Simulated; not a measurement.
# Pd2F12Zn2, r2SCAN: a self-consistent calculation at fixed positions

Program: an electronic-structure code (development build), plane waves with its own PAW datasets. The cell is a slab in vacuum. It was generated, and needn't be a real material.

## Input

Lengths are in Å, energies in eV and positions fractional. Keys for the starting density, mixing and convergence are left out.

```yaml
crystal:
  lattice:
    - [5.043434, 0.0, 0.0]
    - [2.578197, 4.422708, 0.0]
    - [0.0, 0.0, 25.17833873]
  atoms:
    - { symbol: Pd, position: [0.853114, 0.857959, 0.38429319] }
    - { symbol: Pd, position: [0.478607, 0.423333, 0.57086098] }
    - { symbol: F, position: [0.193902, 0.601859, 0.33856899] }
    - { symbol: F, position: [0.791376, 0.191436, 0.52298948] }
    - { symbol: F, position: [0.821633, 0.183034, 0.33759177] }
    - { symbol: F, position: [0.451787, 0.742703, 0.52729935] }
    - { symbol: F, position: [0.60175, 0.828521, 0.34078862] }
    - { symbol: F, position: [0.223978, 0.383981, 0.52419171] }
    - { symbol: F, position: [0.539547, 0.0908, 0.43436905] }
    - { symbol: F, position: [0.134339, 0.695815, 0.61916484] }
    - { symbol: F, position: [0.87875, 0.499241, 0.43143178] }
    - { symbol: F, position: [0.511077, 0.086597, 0.61924681] }
    - { symbol: F, position: [0.114445, 0.872853, 0.43076879] }
    - { symbol: F, position: [0.728308, 0.458303, 0.61614399] }
    - { symbol: Zn, position: [0.162307, 0.129561, 0.4773585] }
    - { symbol: Zn, position: [0.810736, 0.722335, 0.66240823] }
kpoints:
  mp_grid: { grid: [4, 4, 1], shift: [0.5, 0.5, 0.0] }
magnetization:
  spin_polarized: false
scf:
  occupations: { method: fermi_dirac, width: 0.0334 }
  lower_state_search: "off"
hamiltonian:
  pseudopotentials: { kind: paw }
  xc: r2scan
efield:
  axis: 3
  dipole_correction: true
basis:
  ecutwfc: 500
```

## Result

- Free energy: -30327.7902 eV per cell, -1895.4869 eV per atom (its zero depends on the PAW datasets)
- Energy extrapolated to zero smearing: -30327.7518 eV per cell
- Valence electrons: 144
- k-points at the start of the run: 8
- Spin: not polarised

Electrons near each atom are the smooth valence density's integral over a sphere (radii in Å: Pd 1.40, F 0.96, Zn 1.40). The spheres may overlap, only waves up to 11 Å⁻¹ are summed, and the values aren't ionic charges.

| Atom | Electrons |
|---|---|
| Pd 1 | 18.36 |
| Pd 2 | 18.38 |
| F 3 | 6.58 |
| F 4 | 6.74 |
| F 5 | 6.55 |
| F 6 | 6.70 |
| F 7 | 6.71 |
| F 8 | 6.81 |
| F 9 | 6.73 |
| F 10 | 6.73 |
| F 11 | 6.67 |
| F 12 | 6.70 |
| F 13 | 6.84 |
| F 14 | 6.84 |
| Zn 15 | 11.61 |
| Zn 16 | 11.22 |

Long-wave Fourier components of the smooth valence density, as its integral over the cell times exp(-iG·r), in electrons:

| h k l | d, Å | Re | Im |
|---|---|---|---|
| 0 0 1 | 25.178 | -114 | -4.83 |
| 0 0 2 | 12.589 | 45.0 | 3.84 |
| 0 0 3 | 8.393 | 15.3 | 2.68 |
| 0 0 4 | 6.295 | -34.4 | -8.41 |
| 0 0 5 | 5.036 | 16.9 | 7.45 |
| 0 1 0 | 4.423 | -0.37 | 8.77 |
| 1 1 0 | 4.405 | -0.33 | 20.3 |
| 1 0 0 | 4.357 | -0.07 | 15.2 |
| 0 1 1 | 4.356 | 4.36 | -17.6 |
| 0 1 -1 | 4.356 | -3.51 | 17.2 |
| 1 1 1 | 4.339 | 0.50 | -13.6 |
| 1 1 -1 | 4.339 | -6.13 | -11.6 |
| 1 0 1 | 4.293 | 4.19 | -19.3 |
| 1 0 -1 | 4.293 | 0.02 | 6.98 |

This state isn't known to be the ground state.
